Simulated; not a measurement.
# ScO2Cu, a composed functional: a self-consistent calculation at fixed positions

Program: an electronic-structure code (development build), plane waves with its own PAW datasets. The cell matches entry 1539824 of the Crystallography Open Database, at 0.991 times its volume per atom.

## Input

Lengths are in Å, energies in eV and positions fractional. Keys for the starting density, mixing and convergence are left out.

```yaml
crystal:
  lattice:
    - [1.602864, 2.776238, 0.0]
    - [-1.602864, 2.776238, 0.0]
    - [-1.602864, 0.925409, 5.67902]
  atoms:
    - { symbol: Sc, position: [0.5, 0.0, 0.5] }
    - { symbol: O, position: [0.1052, 0.7896, 0.3156] }
    - { symbol: O, position: [0.8948, 0.2104, 0.6844] }
    - { symbol: Cu, position: [0.0, 0.0, 0.0], spin: 1.0 }
kpoints:
  mp_grid: { grid: [4, 4, 2], shift: [0, 0, 0] }
magnetization:
  spin_polarized: true
scf:
  occupations: { method: fermi_dirac, width: 0.0455 }
hamiltonian:
  pseudopotentials: { kind: paw }
  xc: { preset: r2scan0, exx: 0.081 }
basis:
  ecutwfc: 500
```

## Result

The hybrid ran on the mesh above. Its free energy and density were then corrected to a 7×7×3 mesh, by adding the change that an r2SCAN run showed between the two meshes.

- Free energy: -9913.0238 eV per cell, -2478.2560 eV per atom (its zero depends on the PAW datasets)
- Valence electrons: 42
- k-points at the start of the run: 14
- Spin: collinear, with every site's spin moment under 0.01 μB

Electrons near each atom are the smooth valence density's integral over a sphere (radii in Å: Sc 1.40, O 0.95, Cu 1.40). The spheres may overlap, only waves up to 11 Å⁻¹ are summed, and the values aren't ionic charges.

| Atom | Electrons |
|---|---|
| Sc 1 | 9.88 |
| O 2 | 5.83 |
| O 3 | 5.83 |
| Cu 4 | 19.25 |

Long-wave Fourier components of the smooth valence density, as its integral over the cell times exp(-iG·r), in electrons:

| h k l | d, Å | Re | Im |
|---|---|---|---|
| 0 0 1 | 5.679 | 3.94 | 0.00 |
| 0 0 2 | 2.840 | 14.3 | 0.00 |
| 0 1 1 | 2.740 | 14.9 | 0.00 |
| 1 0 0 | 2.740 | 14.9 | 0.00 |
| 1 1 0 | 2.740 | 14.9 | 0.00 |
| 1 0 -1 | 2.640 | 21.3 | 0.00 |
| 0 1 0 | 2.640 | 21.3 | 0.00 |
| 1 1 1 | 2.640 | 21.3 | 0.00 |
| 1 0 1 | 2.326 | 11.2 | 0.00 |
| 0 1 2 | 2.326 | 11.2 | 0.00 |
| 1 1 -1 | 2.326 | 11.2 | 0.00 |
| 1 0 -2 | 2.152 | 0.94 | 0.00 |
| 0 1 -1 | 2.152 | 0.94 | 0.00 |
| 1 1 2 | 2.152 | 0.94 | 0.00 |

This state isn't known to be the ground state.
